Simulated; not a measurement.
# Zn2Al4O8, a composed functional: a self-consistent calculation at fixed positions

Program: an electronic-structure code (development build), plane waves with its own PAW datasets. The cell is a slab in vacuum. It was generated, and needn't be a real material.

## Input

Lengths are in Å, energies in eV and positions fractional. Keys for the starting density, mixing and convergence are left out.

```yaml
crystal:
  lattice:
    - [5.730262, 0.0, 0.0]
    - [2.845989, -4.935404, 0.0]
    - [0.0, 0.0, 20.71379978]
  atoms:
    - { symbol: Zn, position: [0.376283, 0.381867, 0.55540431] }
    - { symbol: Zn, position: [0.027368, 0.035403, 0.50067812] }
    - { symbol: Al, position: [0.525416, 0.519286, 0.41251163] }
    - { symbol: Al, position: [0.686966, 0.709835, 0.52089609] }
    - { symbol: Al, position: [0.030431, 0.543026, 0.41035445] }
    - { symbol: Al, position: [0.551133, 0.025195, 0.41428764] }
    - { symbol: O, position: [0.555118, 0.567169, 0.58890458] }
    - { symbol: O, position: [0.037717, 0.069321, 0.58964555] }
    - { symbol: O, position: [0.994045, 0.56515, 0.58379587] }
    - { symbol: O, position: [0.836674, 0.415888, 0.46649274] }
    - { symbol: O, position: [0.369406, 0.386381, 0.46065457] }
    - { symbol: O, position: [0.860807, 0.853781, 0.46106284] }
    - { symbol: O, position: [0.558797, 0.993439, 0.58709325] }
    - { symbol: O, position: [0.407162, 0.858767, 0.46798535] }
kpoints:
  mp_grid: { grid: [4, 4, 1], shift: [0.5, 0.0, 0.0] }
magnetization:
  spin_polarized: false
scf:
  occupations: { method: fermi_dirac }
  lower_state_search: "off"
hamiltonian:
  pseudopotentials: { kind: paw }
  xc:
    exchange: { pbe: { weight: 1.0, kappa: 0.577, mu: 0.1842 } }
    correlation: pbesol
efield:
  axis: 3
  dipole_correction: true
basis:
  ecutwfc: 420
```

## Result

- Free energy: -13257.1892 eV per cell, -946.9421 eV per atom (its zero depends on the PAW datasets)
- Energy extrapolated to zero smearing: -13257.0611 eV per cell
- Valence electrons: 84
- k-points at the start of the run: 8
- Spin: not polarised

Electrons near each atom are the smooth valence density's integral over a sphere (radii in Å: Zn 1.40, Al 1.40, O 0.95). The spheres may overlap, only waves up to 11 Å⁻¹ are summed, and the values aren't ionic charges.

| Atom | Electrons |
|---|---|
| Zn 1 | 11.72 |
| Zn 2 | 11.99 |
| Al 3 | 2.99 |
| Al 4 | 3.89 |
| Al 5 | 2.65 |
| Al 6 | 2.86 |
| O 7 | 5.41 |
| O 8 | 5.26 |
| O 9 | 5.38 |
| O 10 | 5.82 |
| O 11 | 5.83 |
| O 12 | 5.86 |
| O 13 | 5.38 |
| O 14 | 5.84 |

Long-wave Fourier components of the smooth valence density, as its integral over the cell times exp(-iG·r), in electrons:

| h k l | d, Å | Re | Im |
|---|---|---|---|
| 0 0 1 | 20.714 | -76.8 | 7.24 |
| 0 0 2 | 10.357 | 57.8 | -12.1 |
| 0 0 3 | 6.905 | -33.6 | 12.6 |
| 0 0 4 | 5.178 | 11.4 | -7.68 |
| 1 0 0 | 4.964 | -0.74 | -2.36 |
| 1 1 0 | 4.947 | 3.70 | 2.70 |
| 0 1 0 | 4.935 | -1.14 | -2.66 |
| 1 0 1 | 4.827 | 1.50 | 1.37 |
| 1 0 -1 | 4.827 | -1.45 | 3.62 |
| 1 1 1 | 4.812 | -4.65 | -2.18 |
| 1 1 -1 | 4.812 | -3.66 | -2.65 |
| 0 1 1 | 4.801 | 2.08 | 1.82 |
| 0 1 -1 | 4.801 | -1.19 | 3.61 |
| 1 0 2 | 4.476 | -1.06 | -0.51 |

This state isn't known to be the ground state.
